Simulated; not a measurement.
# Cu2F4, r2SCAN +U: a self-consistent calculation at fixed positions

Program: an electronic-structure code (development build), plane waves with its own PAW datasets. The cell matches entry 1533167 of the Crystallography Open Database, at 1.009 times its volume per atom.

## Input

Lengths are in Å, energies in eV and positions fractional. Keys for the starting density, mixing and convergence are left out.

```yaml
crystal:
  lattice:
    - [3.31901434, 0.0, 0.0]
    - [0.0, 4.5828276, 0.0]
    - [-2.77883447, 0.0, 4.60471363]
  atoms:
    - { symbol: Cu, position: [0.0, 0.0, 0.0], spin: 1.0 }
    - { symbol: Cu, position: [0.0, 0.5, 0.5], spin: -1.0 }
    - { symbol: F, position: [0.2558, 0.2968, 0.2951] }
    - { symbol: F, position: [0.7442, 0.7968, 0.2049] }
    - { symbol: F, position: [0.7442, 0.7032, 0.7049] }
    - { symbol: F, position: [0.2558, 0.2032, 0.7951] }
kpoints:
  mp_grid: { grid: [6, 4, 4], shift: [0.5, 0.0, 0.0] }
magnetization:
  spin_polarized: true
scf:
  occupations: { method: gaussian, width: 0.0165 }
hamiltonian:
  pseudopotentials: { kind: paw }
  xc: r2scan
  hubbard:
    projectors: all-electron-ortho-atomic
    sites: [{ species: Cu, l: d, u_eff: 4.46 }]
basis:
  ecutwfc: 500
```

## Result

- Free energy: -16499.8219 eV per cell, -2749.9703 eV per atom (its zero depends on the PAW datasets)
- Energy extrapolated to zero smearing: -16499.8219 eV per cell
- Valence electrons: 66
- k-points at the start of the run: 48
- Spin: collinear
- Total spin moment of the cell: about 0.0 μB

Electrons near each atom are the smooth valence density's integral over a sphere (radii in Å: Cu 1.40, F 0.96). The spheres may overlap, only waves up to 11 Å⁻¹ are summed, and the values aren't ionic charges. The spin moments are the program's own, from other spheres that don't overlap.

| Atom | Electrons | Spin moment, μB |
|---|---|---|
| Cu 1 | 18.73 | 0.82 |
| Cu 2 | 18.73 | -0.82 |
| F 3 | 6.76 | 0.00 |
| F 4 | 6.76 | 0.00 |
| F 5 | 6.76 | 0.00 |
| F 6 | 6.76 | 0.00 |

Long-wave Fourier components of the smooth valence density, as its integral over the cell times exp(-iG·r), in electrons:

| h k l | d, Å | Re | Im |
|---|---|---|---|
| 0 1 1 | 3.248 | 31.4 | 0.00 |
| 0 1 -1 | 3.248 | 31.4 | 0.00 |
| 1 0 0 | 2.842 | 27.2 | 0.00 |
| 1 1 -1 | 2.676 | 21.5 | 0.00 |
| 1 -1 -1 | 2.676 | 21.5 | 0.00 |
| 1 0 -2 | 2.544 | 16.5 | 0.00 |
| 1 1 0 | 2.415 | -18.2 | 0.00 |
| 1 -1 0 | 2.415 | 18.2 | 0.00 |
| 0 0 2 | 2.302 | 9.67 | 0.00 |
| 0 2 0 | 2.291 | 9.87 | 0.00 |
| 1 1 -2 | 2.224 | 14.7 | 0.00 |
| 1 -1 -2 | 2.224 | -14.7 | 0.00 |
| 0 1 2 | 2.057 | 8.56 | 0.00 |
| 0 1 -2 | 2.057 | -8.56 | 0.00 |

This state isn't known to be the ground state.
